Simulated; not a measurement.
# F4Ga2V4P4, r2SCAN: a self-consistent calculation at fixed positions

Program: an electronic-structure code (development build), plane waves with its own PAW datasets. The cell is a stack of two films. It was generated, and needn't be a real material.

## Input

Lengths are in Å, energies in eV and positions fractional. Keys for the starting density, mixing and convergence are left out.

```yaml
crystal:
  lattice:
    - [3.46056, 0.005831, 0.035867]
    - [-0.010509, -6.13651, 0.087919]
    - [0.10718, -0.145767, 10.101723]
  atoms:
    - { symbol: F, position: [0.24849, 0.398207, 0.134655] }
    - { symbol: F, position: [0.780042, 0.987916, 0.278497] }
    - { symbol: Ga, position: [0.229989, 0.144898, 0.307048] }
    - { symbol: Ga, position: [0.648322, 0.1837, 0.096406] }
    - { symbol: F, position: [0.322397, 0.856779, 0.067] }
    - { symbol: F, position: [0.730623, 0.52227, 0.229117] }
    - { symbol: V, position: [0.835414, 0.662219, 0.586188] }
    - { symbol: V, position: [0.316249, 0.632306, 0.901616] }
    - { symbol: V, position: [0.784842, 0.206116, 0.628073] }
    - { symbol: V, position: [0.377038, 0.194893, 0.869194] }
    - { symbol: P, position: [0.81972, 0.451079, 0.419492] }
    - { symbol: P, position: [0.352313, 0.451611, 0.718725] }
    - { symbol: P, position: [0.37625, 0.9408, 0.535012] }
    - { symbol: P, position: [0.936648, 0.921813, 0.777777] }
kpoints:
  mp_grid: { grid: [5, 3, 2], shift: [0.5, 0.5, 0.5] }
magnetization:
  spin_polarized: false
scf:
  occupations: { method: fermi_dirac }
  lower_state_search: "off"
hamiltonian:
  pseudopotentials: { kind: paw }
  xc: r2scan
total_charge: -1
basis:
  ecutwfc: 500
```

## Result

- Free energy: -25512.9820 eV per cell, -1822.3559 eV per atom (its zero depends on the PAW datasets)
- Energy extrapolated to zero smearing: -25512.8232 eV per cell
- Valence electrons: 127
- k-points at the start of the run: 15
- Spin: not polarised

Electrons near each atom are the smooth valence density's integral over a sphere (radii in Å: F 0.96, Ga 1.40, V 1.40, P 1.39). The spheres may overlap, only waves up to 11 Å⁻¹ are summed, and the values aren't ionic charges.

| Atom | Electrons |
|---|---|
| F 1 | 6.73 |
| F 2 | 6.77 |
| Ga 3 | 12.28 |
| Ga 4 | 12.09 |
| F 5 | 6.68 |
| F 6 | 6.69 |
| V 7 | 12.53 |
| V 8 | 12.05 |
| V 9 | 12.45 |
| V 10 | 12.34 |
| P 11 | 4.71 |
| P 12 | 5.28 |
| P 13 | 4.68 |
| P 14 | 4.73 |

Long-wave Fourier components of the smooth valence density, as its integral over the cell times exp(-iG·r), in electrons:

| h k l | d, Å | Re | Im |
|---|---|---|---|
| 0 0 1 | 10.097 | 7.08 | -0.90 |
| 0 1 0 | 6.135 | 3.51 | -19.7 |
| 0 1 1 | 5.311 | -9.17 | -11.1 |
| 0 1 -1 | 5.177 | 8.94 | 2.77 |
| 0 0 2 | 5.048 | -7.36 | -11.8 |
| 0 1 2 | 3.954 | -6.25 | 15.8 |
| 0 1 -2 | 3.844 | -1.10 | 8.75 |
| 1 0 0 | 3.460 | -10.3 | 0.21 |
| 0 0 3 | 3.366 | -0.69 | 21.1 |
| 1 0 1 | 3.295 | -17.4 | -22.6 |
| 1 0 -1 | 3.252 | -19.9 | -21.6 |
| 0 2 0 | 3.067 | -10.3 | -26.2 |
| 1 -1 0 | 3.019 | -3.30 | -7.97 |
| 1 1 0 | 3.009 | -1.30 | 7.42 |

This state isn't known to be the ground state.
